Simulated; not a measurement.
# Dy4Pb2Pd4, a composed functional +U: a self-consistent calculation at fixed positions

Program: an electronic-structure code (development build), plane waves with its own PAW datasets. The cell is a slab in vacuum. It was generated, and needn't be a real material.

## Input

Lengths are in Å, energies in eV and positions fractional. Keys for the starting density, mixing and convergence are left out.

```yaml
crystal:
  lattice:
    - [7.965313, 0.0, 0.0]
    - [0.028876, 7.935379, 0.0]
    - [0.0, 0.0, 19.04653905]
  atoms:
    - { symbol: Dy, position: [0.169339, 0.678154, 0.4462753] }
    - { symbol: Dy, position: [0.320532, 0.179909, 0.45226797] }
    - { symbol: Dy, position: [0.830034, 0.325505, 0.45119416] }
    - { symbol: Dy, position: [0.670636, 0.829301, 0.44754531] }
    - { symbol: Pb, position: [0.001807, 0.996608, 0.54776531] }
    - { symbol: Pb, position: [0.498152, 0.510139, 0.55250637] }
    - { symbol: Pd, position: [0.371671, 0.872406, 0.5537247] }
    - { symbol: Pd, position: [0.118188, 0.376076, 0.54958886] }
    - { symbol: Pd, position: [0.620839, 0.130353, 0.55021511] }
    - { symbol: Pd, position: [0.884095, 0.625851, 0.55125738] }
kpoints:
  mp_grid: { grid: [3, 3, 1], shift: [0.0, 0.5, 0.0] }
magnetization:
  spin_polarized: false
scf:
  occupations: { method: fermi_dirac }
hamiltonian:
  pseudopotentials: { kind: paw }
  xc: { exchange: { pbe: 0.77, slater: 0.23 }, correlation: pbe }
  hubbard:
    projectors: all-electron-ortho-atomic
    sites:
      - { species: Dy, l: f, u: 6.53, j: 0.87 }
      - { species: Pd, l: d, u: 4.08, j: 0.73 }
efield:
  axis: 3
  dipole_correction: true
  amplitude: 0.142
basis:
  ecutwfc: 420
```

## Result

- Free energy: -93479.2706 eV per cell, -9347.9271 eV per atom (its zero depends on the PAW datasets)
- Energy extrapolated to zero smearing: -93479.1247 eV per cell
- Valence electrons: 180
- k-points at the start of the run: 5
- Spin: not polarised

Electrons near each atom are the smooth valence density's integral over a sphere (radii in Å: Dy 1.40, Pb 1.40, Pd 1.40). The spheres may overlap, only waves up to 11 Å⁻¹ are summed, and the values aren't ionic charges.

| Atom | Electrons |
|---|---|
| Dy 1 | 17.86 |
| Dy 2 | 17.87 |
| Dy 3 | 17.87 |
| Dy 4 | 17.85 |
| Pb 5 | 11.91 |
| Pb 6 | 11.89 |
| Pd 7 | 17.17 |
| Pd 8 | 17.20 |
| Pd 9 | 17.17 |
| Pd 10 | 17.19 |

Eigenvalues of the Hubbard occupation matrices (for one spin):

- Dy 1 4f: 0.00 0.00 0.98 0.99 1.00 1.00 1.00
- Dy 2 4f: 0.00 0.00 0.98 0.99 1.00 1.00 1.00
- Dy 3 4f: 0.00 0.00 0.98 0.99 1.00 1.00 1.00
- Dy 4 4f: 0.00 0.00 0.99 0.99 1.00 1.00 1.00
- Pd 7 4d: 0.94 0.95 0.95 0.96 0.97
- Pd 8 4d: 0.94 0.95 0.95 0.96 0.97
- Pd 9 4d: 0.94 0.95 0.95 0.97 0.97
- Pd 10 4d: 0.94 0.95 0.95 0.97 0.97

Long-wave Fourier components of the smooth valence density, as its integral over the cell times exp(-iG·r), in electrons:

| h k l | d, Å | Re | Im |
|---|---|---|---|
| 0 0 1 | 19.047 | -168 | 6.50 |
| 0 0 2 | 9.523 | 137 | -12.0 |
| 1 0 0 | 7.965 | 2.24 | -1.46 |
| 0 1 0 | 7.935 | -0.37 | 0.71 |
| 1 0 1 | 7.348 | -1.93 | 0.65 |
| 1 0 -1 | 7.348 | -2.56 | 1.98 |
| 0 1 1 | 7.325 | 0.43 | -0.51 |
| 0 1 -1 | 7.325 | 0.13 | 0.04 |
| 0 0 3 | 6.349 | -92.1 | 15.4 |
| 1 0 2 | 6.110 | 1.70 | 0.16 |
| 1 0 -2 | 6.110 | 2.80 | -2.00 |
| 0 1 2 | 6.096 | -0.23 | -0.53 |
| 0 1 -2 | 6.096 | 0.14 | -1.54 |
| 1 1 0 | 5.632 | -22.8 | -0.20 |

This state isn't known to be the ground state.
